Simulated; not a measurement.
# U2Fe2Se6, a composed functional +U: a self-consistent calculation at fixed positions

Program: an electronic-structure code (development build), plane waves with its own PAW datasets. The cell is a known structure type with other elements put in, at an estimated volume. It was generated, and needn't be a real material.

## Input

Lengths are in Å, energies in eV and positions fractional. Keys for the starting density, mixing and convergence are left out.

```yaml
crystal:
  lattice:
    - [3.986573, 0.0, 0.0]
    - [1.993286, -6.086347, 0.0]
    - [0.0, 0.0, -9.137408]
  atoms:
    - { symbol: U, position: [0.75587, 0.48826, 0.75] }
    - { symbol: U, position: [0.24413, 0.51174, 0.25] }
    - { symbol: Fe, position: [0.0, 0.0, 0.0] }
    - { symbol: Fe, position: [0.0, 0.0, 0.5] }
    - { symbol: Se, position: [0.35868, 0.28264, 0.94318] }
    - { symbol: Se, position: [0.64132, 0.71736, 0.44318] }
    - { symbol: Se, position: [0.64132, 0.71736, 0.05682] }
    - { symbol: Se, position: [0.35868, 0.28264, 0.55682] }
    - { symbol: Se, position: [0.08307, 0.83386, 0.75] }
    - { symbol: Se, position: [0.91693, 0.16614, 0.25] }
kpoints:
  mp_grid: { grid: [5, 3, 2], shift: [0.5, 0.0, 0.5] }
magnetization:
  spin_polarized: false
scf:
  occupations: { method: fermi_dirac }
hamiltonian:
  pseudopotentials: { kind: paw }
  xc: { exchange: r2scan, correlation: pbe }
  hubbard:
    projectors: all-electron-ortho-atomic
    sites:
      - { species: Fe, l: d, u_eff: 1.27 }
      - { species: U, l: f, u_eff: 3.5 }
basis:
  ecutwfc: 500
```

## Result

- Free energy: -70032.7559 eV per cell, -7003.2756 eV per atom (its zero depends on the PAW datasets)
- Energy extrapolated to zero smearing: -70032.7553 eV per cell
- Valence electrons: 156
- k-points at the start of the run: 15 (the crystal's symmetry wasn't imposed)
- Spin: not polarised

Electrons near each atom are the smooth valence density's integral over a sphere (radii in Å: U 1.40, Fe 1.40, Se 1.40). The spheres may overlap, only waves up to 11 Å⁻¹ are summed, and the values aren't ionic charges.

| Atom | Electrons |
|---|---|
| U 1 | 10.63 |
| U 2 | 10.63 |
| Fe 3 | 15.31 |
| Fe 4 | 15.31 |
| Se 5 | 15.17 |
| Se 6 | 15.17 |
| Se 7 | 15.17 |
| Se 8 | 15.17 |
| Se 9 | 15.23 |
| Se 10 | 15.23 |

Eigenvalues of the Hubbard occupation matrices (for one spin):

- U 1 5f: 0.02 0.03 0.04 0.04 0.07 0.07 0.99
- U 2 5f: 0.02 0.03 0.04 0.04 0.07 0.07 0.99
- Fe 3 3d: 0.19 0.24 0.97 0.98 0.98
- Fe 4 3d: 0.19 0.24 0.97 0.98 0.98

Long-wave Fourier components of the smooth valence density, as the integral over the cell of the density times exp(-iG·r), in electrons:

| h k l | d, Å | Re | Im |
|---|---|---|---|
| 0 1 0 | 6.086 | 10.6 | 0.00 |
| 0 1 1 | 5.066 | -3.68 | 0.00 |
| 0 1 -1 | 5.066 | 3.68 | 0.00 |
| 0 0 2 | 4.569 | 23.1 | 0.00 |
| 1 0 0 | 3.789 | 16.1 | 0.00 |
| 1 1 0 | 3.789 | 16.1 | 0.00 |
| 0 1 2 | 3.654 | 19.3 | 0.00 |
| 0 1 -2 | 3.654 | 19.3 | 0.00 |
| 1 0 1 | 3.500 | 11.6 | 0.00 |
| 1 0 -1 | 3.500 | -11.6 | 0.00 |
| 1 1 1 | 3.500 | -11.6 | 0.00 |
| 1 1 -1 | 3.500 | 11.6 | 0.00 |
| 0 2 0 | 3.043 | -17.4 | 0.00 |
| 1 0 2 | 2.916 | -16.9 | 0.01 |

This state isn't known to be the ground state. Spin polarisation was switched off, and a magnetic state may lie much lower.
